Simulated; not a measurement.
# Eu2Bi4Mg4, PBE: a self-consistent calculation at fixed positions

Program: an electronic-structure code (development build), plane waves with its own PAW datasets. The cell is strained, with displaced atoms. It was generated, and needn't be a real material.

## Input

Lengths are in Å, energies in eV and positions fractional. Keys for the starting density, mixing and convergence are left out.

```yaml
crystal:
  lattice:
    - [7.272127, 4.06202, 0.017942]
    - [-2.320168, 3.882104, 0.082701]
    - [-0.053178, 0.126132, 7.604003]
  atoms:
    - { symbol: Eu, position: [0.017787, 0.016459, 0.018024] }
    - { symbol: Eu, position: [0.515264, 0.522326, 0.02393] }
    - { symbol: Bi, position: [0.324229, 0.991286, 0.221389] }
    - { symbol: Bi, position: [0.828508, 0.468675, 0.266898] }
    - { symbol: Bi, position: [0.169783, 0.529924, 0.734031] }
    - { symbol: Bi, position: [0.660842, 0.983142, 0.769258] }
    - { symbol: Mg, position: [0.323518, 0.010562, 0.661304] }
    - { symbol: Mg, position: [0.837489, 0.493103, 0.624123] }
    - { symbol: Mg, position: [0.192841, 0.480143, 0.361601] }
    - { symbol: Mg, position: [0.664401, 0.032225, 0.349582] }
kpoints:
  mp_grid: { grid: [2, 4, 3], shift: [0.5, 0.0, 0.5] }
magnetization:
  spin_polarized: false
scf:
  occupations: { method: fermi_dirac }
  lower_state_search: "off"
hamiltonian:
  pseudopotentials: { kind: paw }
  xc: pbe
basis:
  ecutwfc: 420
```

## Result

- Free energy: -74804.3442 eV per cell, -7480.4344 eV per atom (its zero depends on the PAW datasets)
- Energy extrapolated to zero smearing: -74803.4102 eV per cell
- Valence electrons: 134
- k-points at the start of the run: 12
- Spin: not polarised

Electrons near each atom are the smooth valence density's integral over a sphere (radii in Å: Eu 1.40, Bi 1.40, Mg 1.40). The spheres may overlap, only waves up to 11 Å⁻¹ are summed, and the values aren't ionic charges.

| Atom | Electrons |
|---|---|
| Eu 1 | 14.77 |
| Eu 2 | 14.80 |
| Bi 3 | 13.15 |
| Bi 4 | 13.17 |
| Bi 5 | 13.13 |
| Bi 6 | 13.05 |
| Mg 7 | 9.02 |
| Mg 8 | 8.94 |
| Mg 9 | 8.99 |
| Mg 10 | 9.05 |

Long-wave Fourier components of the smooth valence density, as its integral over the cell times exp(-iG·r), in electrons:

| h k l | d, Å | Re | Im |
|---|---|---|---|
| 1 0 0 | 8.326 | -1.17 | -1.91 |
| 0 0 1 | 7.600 | 8.55 | -4.06 |
| 1 0 1 | 5.628 | -1.93 | -0.53 |
| 1 0 -1 | 5.599 | -5.11 | -2.04 |
| 0 1 0 | 4.519 | 0.24 | -1.44 |
| 2 0 0 | 4.163 | -16.9 | -5.02 |
| 1 -1 0 | 4.021 | -13.6 | 0.42 |
| 0 1 1 | 3.947 | 1.54 | 4.05 |
| 1 1 0 | 3.923 | -7.46 | -5.97 |
| 0 1 -1 | 3.824 | 12.6 | 1.44 |
| 0 0 2 | 3.800 | -23.1 | -6.79 |
| 2 0 1 | 3.659 | 44.5 | -5.46 |
| 2 0 -1 | 3.643 | 19.8 | -4.94 |
| 1 -1 -1 | 3.599 | 41.0 | 2.54 |

This state isn't known to be the ground state.
